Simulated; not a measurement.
# Cu4Tb4, PBE: a self-consistent calculation at fixed positions

Program: an electronic-structure code (development build), plane waves with its own PAW datasets. The cell is disordered. It was generated, and needn't be a real material.

## Input

Lengths are in Å, energies in eV and positions fractional. Keys for the starting density, mixing and convergence are left out.

```yaml
crystal:
  lattice:
    - [5.143174, 0.201553, -0.019977]
    - [0.014263, 5.039512, -0.310727]
    - [1.343021, -0.676636, 5.741996]
  atoms:
    - { symbol: Cu, position: [0.72384, 0.65149, 0.524337] }
    - { symbol: Cu, position: [0.688638, 0.754665, 0.168432] }
    - { symbol: Cu, position: [0.224346, 0.310108, 0.594485] }
    - { symbol: Cu, position: [0.157355, 0.316182, 0.227311] }
    - { symbol: Tb, position: [0.737654, 0.146794, 0.489163] }
    - { symbol: Tb, position: [0.800639, 0.248307, 0.974784] }
    - { symbol: Tb, position: [0.220155, 0.787036, 0.466746] }
    - { symbol: Tb, position: [0.341895, 0.68496, 0.91045] }
kpoints:
  mp_grid: { grid: [4, 4, 3], shift: [0.0, 0.0, 0.5] }
magnetization:
  spin_polarized: false
scf:
  occupations: { method: fermi_dirac }
  lower_state_search: "off"
hamiltonian:
  pseudopotentials: { kind: paw }
  xc: pbe
basis:
  ecutwfc: 420
```

## Result

- Free energy: -66252.8737 eV per cell, -8281.6092 eV per atom (its zero depends on the PAW datasets)
- Energy extrapolated to zero smearing: -66251.4392 eV per cell
- Valence electrons: 152
- k-points at the start of the run: 26
- Spin: not polarised

Electrons near each atom are the smooth valence density's integral over a sphere (radii in Å: Cu 1.40, Tb 1.40). The spheres may overlap, only waves up to 11 Å⁻¹ are summed, and the values aren't ionic charges.

| Atom | Electrons |
|---|---|
| Cu 1 | 18.93 |
| Cu 2 | 18.87 |
| Cu 3 | 18.93 |
| Cu 4 | 18.75 |
| Tb 5 | 17.38 |
| Tb 6 | 17.09 |
| Tb 7 | 17.32 |
| Tb 8 | 17.13 |

Long-wave Fourier components of the smooth valence density, as its integral over the cell times exp(-iG·r), in electrons:

| h k l | d, Å | Re | Im |
|---|---|---|---|
| 0 0 1 | 5.691 | -23.1 | -13.4 |
| 1 0 0 | 5.006 | 0.99 | 3.51 |
| 0 1 0 | 4.956 | -15.7 | 0.94 |
| 1 0 1 | 4.275 | 3.63 | -0.71 |
| 0 1 -1 | 4.139 | -6.07 | 3.06 |
| 1 1 0 | 3.678 | -7.73 | -13.9 |
| 0 1 1 | 3.434 | 1.31 | -2.34 |
| 1 0 -1 | 3.394 | -12.4 | 11.1 |
| 1 -1 0 | 3.385 | 8.04 | 36.7 |
| 1 -1 1 | 3.354 | -4.30 | 2.70 |
| 1 1 1 | 3.132 | 9.00 | 13.9 |
| 1 1 -1 | 3.048 | 18.9 | -29.3 |
| 0 0 2 | 2.846 | 34.5 | -14.0 |
| 1 0 2 | 2.760 | 2.73 | 16.7 |

This state isn't known to be the ground state.
